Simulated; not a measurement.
# Au4Mo2, r2SCAN: a self-consistent calculation at fixed positions

Program: an electronic-structure code (development build), plane waves with its own PAW datasets. The cell is a known structure type with other elements put in, then strained and with its atoms displaced. It was generated, and needn't be a real material.

## Input

Lengths are in Å, energies in eV and positions fractional. Keys for the starting density, mixing and convergence are left out.

```yaml
crystal:
  lattice:
    - [3.692681, -0.043326, 0.001375]
    - [-0.043326, 3.54023, -0.011169]
    - [0.002809, -0.022821, 7.420419]
  atoms:
    - { symbol: Au, position: [0.020596, 0.048258, 0.985025] }
    - { symbol: Au, position: [0.447164, 0.519089, 0.053256] }
    - { symbol: Au, position: [0.535232, 0.040217, 0.625821] }
    - { symbol: Au, position: [0.008841, 0.557313, 0.35308] }
    - { symbol: Mo, position: [0.521035, 0.995325, 0.274057], spin: 2.0 }
    - { symbol: Mo, position: [0.957025, 0.475997, 0.710671], spin: -2.0 }
kpoints:
  mp_grid: { grid: [5, 5, 3], shift: [0.5, 0.0, 0.5] }
magnetization:
  spin_polarized: true
scf:
  occupations: { method: fermi_dirac }
hamiltonian:
  pseudopotentials: { kind: paw }
  xc: r2scan
basis:
  ecutwfc: 500
```

## Result

- Free energy: -62581.1219 eV per cell, -10430.1870 eV per atom (its zero depends on the PAW datasets)
- Energy extrapolated to zero smearing: -62581.0292 eV per cell
- Valence electrons: 104
- k-points at the start of the run: 38
- Spin: collinear
- Total spin moment of the cell: about -0.1 μB

Electrons near each atom are the smooth valence density's integral over a sphere (radii in Å: Au 1.40, Mo 1.40). The spheres may overlap, only waves up to 11 Å⁻¹ are summed, and the values aren't ionic charges. The spin moments are the program's own, from other spheres that don't overlap.

| Atom | Electrons | Spin moment, μB |
|---|---|---|
| Au 1 | 18.40 | -0.02 |
| Au 2 | 18.58 | 0.04 |
| Au 3 | 18.30 | -0.05 |
| Au 4 | 18.27 | 0.04 |
| Mo 5 | 13.14 | 0.66 |
| Mo 6 | 12.90 | -0.73 |

Long-wave Fourier components of the smooth valence density, as its integral over the cell times exp(-iG·r), in electrons:

| h k l | d, Å | Re | Im |
|---|---|---|---|
| 0 0 1 | 7.420 | 6.03 | -5.83 |
| 0 0 2 | 3.710 | 3.25 | -8.07 |
| 1 0 0 | 3.692 | 0.70 | -0.23 |
| 0 1 0 | 3.539 | 0.06 | -2.12 |
| 1 0 1 | 3.306 | -3.33 | -5.32 |
| 1 0 -1 | 3.304 | 6.35 | -10.3 |
| 0 1 -1 | 3.202 | -8.49 | -9.37 |
| 0 1 1 | 3.187 | 7.47 | 4.43 |
| 1 0 2 | 2.618 | 1.99 | 16.6 |
| 1 0 -2 | 2.616 | -1.17 | -28.9 |
| 1 -1 0 | 2.586 | -13.4 | 3.10 |
| 0 1 -2 | 2.569 | 8.62 | 3.48 |
| 0 1 2 | 2.553 | -1.67 | -7.98 |
| 1 1 0 | 2.525 | -11.1 | 4.42 |

This state isn't known to be the ground state.
